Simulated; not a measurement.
# O6Cd2Ga2, r2SCANh: a self-consistent calculation at fixed positions

Program: an electronic-structure code (development build), plane waves with its own PAW datasets. The cell is a known structure type with other elements put in, then strained and with its atoms displaced. It was generated, and needn't be a real material.

## Input

Lengths are in Å, energies in eV and positions fractional. Keys for the starting density, mixing and convergence are left out.

```yaml
crystal:
  lattice:
    - [2.455997, 4.485059, 0.023449]
    - [-2.575208, 4.553885, -0.022856]
    - [0.084938, -3.012644, 4.895778]
  atoms:
    - { symbol: O, position: [0.553328, 0.977059, 0.711718] }
    - { symbol: O, position: [0.193095, 0.571965, 0.709236] }
    - { symbol: O, position: [0.965866, 0.202518, 0.720883] }
    - { symbol: O, position: [0.456039, 0.013884, 0.271452] }
    - { symbol: O, position: [0.818353, 0.421132, 0.269001] }
    - { symbol: O, position: [0.021211, 0.816993, 0.272847] }
    - { symbol: Cd, position: [0.365701, 0.373961, 0.094134] }
    - { symbol: Cd, position: [0.629103, 0.64964, 0.912466] }
    - { symbol: Ga, position: [0.13324, 0.16954, 0.471196] }
    - { symbol: Ga, position: [0.843442, 0.833414, 0.534871] }
kpoints:
  mp_grid: { grid: [3, 3, 2], shift: [0, 0, 0] }
magnetization:
  spin_polarized: false
scf:
  occupations: { method: fermi_dirac, width: 0.1478 }
hamiltonian:
  pseudopotentials: { kind: paw }
  xc: r2scanh
basis:
  ecutwfc: 500
```

## Result

The hybrid ran on the mesh above. Its free energy and density were then corrected to a 4×4×4 mesh, by adding the change that an r2SCAN run showed between the two meshes.

- Free energy: -27522.3158 eV per cell, -2752.2316 eV per atom (its zero depends on the PAW datasets)
- Valence electrons: 102
- k-points at the start of the run: 10
- Spin: not polarised

Electrons near each atom are the smooth valence density's integral over a sphere (radii in Å: O 0.95, Cd 1.40, Ga 1.40). The spheres may overlap, only waves up to 11 Å⁻¹ are summed, and the values aren't ionic charges.

| Atom | Electrons |
|---|---|
| O 1 | 5.74 |
| O 2 | 5.77 |
| O 3 | 5.71 |
| O 4 | 5.67 |
| O 5 | 5.77 |
| O 6 | 5.71 |
| Cd 7 | 18.73 |
| Cd 8 | 18.79 |
| Ga 9 | 13.50 |
| Ga 10 | 13.56 |

Long-wave Fourier components of the smooth valence density, as its integral over the cell times exp(-iG·r), in electrons:

| h k l | d, Å | Re | Im |
|---|---|---|---|
| 0 0 1 | 4.895 | 1.09 | -0.45 |
| 1 1 -1 | 4.318 | -4.58 | 1.10 |
| 0 1 0 | 4.236 | -5.64 | 1.29 |
| 1 0 0 | 4.185 | -4.45 | 1.15 |
| 1 1 0 | 3.849 | -15.4 | -0.37 |
| 0 1 -1 | 3.830 | -14.7 | 0.64 |
| 1 0 -1 | 3.713 | -18.9 | -0.37 |
| 1 1 -2 | 2.849 | -35.4 | -0.96 |
| 1 0 1 | 2.827 | -34.7 | -0.61 |
| 0 1 1 | 2.809 | -33.4 | 1.92 |
| 1 2 -1 | 2.615 | 31.5 | -0.56 |
| 2 1 -1 | 2.554 | 29.3 | 2.35 |
| 1 -1 0 | 2.515 | 27.8 | 4.41 |
| 0 1 -2 | 2.469 | 9.07 | -0.25 |

This state isn't known to be the ground state.
